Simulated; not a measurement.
# Ge8Ho4Pt4, PBE: a self-consistent calculation at fixed positions

Program: an electronic-structure code (development build), plane waves with its own PAW datasets. The cell is strained, with displaced atoms. It was generated, and needn't be a real material.

## Input

Lengths are in Å, energies in eV and positions fractional. Keys for the starting density, mixing and convergence are left out.

```yaml
crystal:
  lattice:
    - [0.041923, 0.043702, 9.15203]
    - [4.442581, 0.020608, 0.020748]
    - [2.239303, 8.413932, -4.524737]
  atoms:
    - { symbol: Ge, position: [0.623796, 0.207786, 0.559939] }
    - { symbol: Ge, position: [0.028275, 0.745022, 0.397833] }
    - { symbol: Ge, position: [0.386926, 0.725264, 0.421875] }
    - { symbol: Ge, position: [0.941626, 0.183257, 0.574868] }
    - { symbol: Ge, position: [0.06987, 0.364793, 0.193804] }
    - { symbol: Ge, position: [0.916189, 0.597884, 0.842736] }
    - { symbol: Ho, position: [0.703349, 0.767359, 0.40506] }
    - { symbol: Ho, position: [0.287524, 0.152726, 0.586307] }
    - { symbol: Ho, position: [0.251409, 0.009017, 0.963839] }
    - { symbol: Ho, position: [0.70538, 0.002366, 0.981014] }
    - { symbol: Pt, position: [0.412765, 0.327034, 0.283355] }
    - { symbol: Pt, position: [0.104855, 0.623299, 0.750157] }
    - { symbol: Pt, position: [0.609016, 0.657651, 0.705409] }
    - { symbol: Pt, position: [0.908444, 0.35585, 0.292597] }
    - { symbol: Ge, position: [0.592155, 0.461649, 0.170559] }
    - { symbol: Ge, position: [0.438462, 0.578377, 0.874989] }
kpoints:
  mp_grid: { grid: [3, 4, 2], shift: [0.0, 0.0, 0.0] }
magnetization:
  spin_polarized: false
scf:
  occupations: { method: fermi_dirac }
  lower_state_search: "off"
hamiltonian:
  pseudopotentials: { kind: paw }
  xc: pbe
basis:
  ecutwfc: 420
```

## Result

- Free energy: -129728.9685 eV per cell, -8108.0605 eV per atom (its zero depends on the PAW datasets)
- Energy extrapolated to zero smearing: -129727.5484 eV per cell
- Valence electrons: 268
- k-points at the start of the run: 14
- Spin: not polarised

Electrons near each atom are the smooth valence density's integral over a sphere (radii in Å: Ge 1.40, Ho 1.40, Pt 1.40). The spheres may overlap, only waves up to 11 Å⁻¹ are summed, and the values aren't ionic charges.

| Atom | Electrons |
|---|---|
| Ge 1 | 13.09 |
| Ge 2 | 13.16 |
| Ge 3 | 13.00 |
| Ge 4 | 12.95 |
| Ge 5 | 13.26 |
| Ge 6 | 13.01 |
| Ho 7 | 19.06 |
| Ho 8 | 18.96 |
| Ho 9 | 18.87 |
| Ho 10 | 18.85 |
| Pt 11 | 17.10 |
| Pt 12 | 17.10 |
| Pt 13 | 17.08 |
| Pt 14 | 17.53 |
| Ge 15 | 13.24 |
| Ge 16 | 13.00 |

Long-wave Fourier components of the smooth valence density, as its integral over the cell times exp(-iG·r), in electrons:

| h k l | d, Å | Re | Im |
|---|---|---|---|
| 0 0 1 | 8.425 | -25.8 | -0.73 |
| 1 0 0 | 8.074 | -9.81 | 5.95 |
| 1 0 -1 | 8.010 | -12.3 | -4.67 |
| 1 0 1 | 4.808 | 7.95 | -4.50 |
| 1 0 -2 | 4.767 | -14.0 | -3.54 |
| 2 0 -1 | 4.576 | -30.1 | 5.19 |
| 0 1 1 | 4.305 | -22.9 | 15.7 |
| 0 1 0 | 4.286 | -21.1 | 1.86 |
| 0 0 2 | 4.213 | -0.62 | 25.4 |
| 2 0 0 | 4.037 | 6.11 | -9.79 |
| 1 1 0 | 4.011 | -17.5 | -12.1 |
| 2 0 -2 | 4.005 | -16.9 | 1.25 |
| 1 -1 -1 | 3.982 | -14.0 | 4.90 |
| 1 1 1 | 3.639 | 2.20 | 2.25 |

This state isn't known to be the ground state.
